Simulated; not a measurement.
# Fe2Cl2O2, r2SCAN: a self-consistent calculation at fixed positions

Program: an electronic-structure code (development build), plane waves with its own PAW datasets. The cell matches entry 1010645 of the Crystallography Open Database, at 0.972 times its volume per atom.

## Input

Lengths are in Å, energies in eV and positions fractional. Keys for the starting density, mixing and convergence are left out.

```yaml
crystal:
  lattice:
    - [3.71511041, 0.0, 0.0]
    - [0.0, 7.57882523, 0.0]
    - [0.0, 0.0, 3.26929716]
  atoms:
    - { symbol: Fe, position: [0.0, 0.097, 0.5], spin: 4.0 }
    - { symbol: Fe, position: [0.5, 0.903, 0.0], spin: 4.0 }
    - { symbol: Cl, position: [0.0, 0.305, 0.0] }
    - { symbol: Cl, position: [0.5, 0.695, 0.5] }
    - { symbol: O, position: [0.0, 0.917, 0.0] }
    - { symbol: O, position: [0.5, 0.083, 0.5] }
kpoints:
  mp_grid: { grid: [5, 3, 6], shift: [0.5, 0.5, 0.0] }
magnetization:
  spin_polarized: true
scf:
  occupations: { method: gaussian, width: 0.0437 }
hamiltonian:
  pseudopotentials: { kind: paw }
  xc: r2scan
basis:
  ecutwfc: 500
```

## Result

- Free energy: -12277.8780 eV per cell, -2046.3130 eV per atom (its zero depends on the PAW datasets)
- Energy extrapolated to zero smearing: -12277.8767 eV per cell
- Valence electrons: 58
- k-points at the start of the run: 24
- Spin: collinear
- Total spin moment of the cell: about 9.2 μB

Electrons near each atom are the smooth valence density's integral over a sphere (radii in Å: Fe 1.40, Cl 1.28, O 0.95). The spheres may overlap, only waves up to 11 Å⁻¹ are summed, and the values aren't ionic charges. The spin moments are the program's own, from other spheres that don't overlap.

| Atom | Electrons | Spin moment, μB |
|---|---|---|
| Fe 1 | 16.17 | 3.53 |
| Fe 2 | 16.17 | 3.53 |
| Cl 3 | 6.32 | 0.22 |
| Cl 4 | 6.32 | 0.22 |
| O 5 | 5.80 | 0.37 |
| O 6 | 5.80 | 0.37 |

Long-wave Fourier components of the smooth valence density, as its integral over the cell times exp(-iG·r), in electrons:

| h k l | d, Å | Re | Im |
|---|---|---|---|
| 0 1 0 | 7.579 | 30.0 | 0.00 |
| 0 2 0 | 3.789 | 6.55 | 0.00 |
| 1 1 0 | 3.336 | 0.00 | -16.3 |
| 1 -1 0 | 3.336 | 0.00 | 16.3 |
| 0 1 1 | 3.002 | 0.00 | 10.6 |
| 0 1 -1 | 3.002 | 0.00 | 10.6 |
| 1 2 0 | 2.653 | 0.00 | -8.97 |
| 1 -2 0 | 2.653 | 0.00 | 8.97 |
| 0 3 0 | 2.526 | -0.69 | 0.00 |
| 0 2 1 | 2.475 | 0.00 | 28.6 |
| 0 2 -1 | 2.475 | 0.00 | 28.6 |
| 1 0 1 | 2.454 | -7.12 | 0.00 |
| 1 0 -1 | 2.454 | -7.12 | 0.00 |
| 1 1 1 | 2.335 | -10.7 | 0.00 |

This state isn't known to be the ground state.
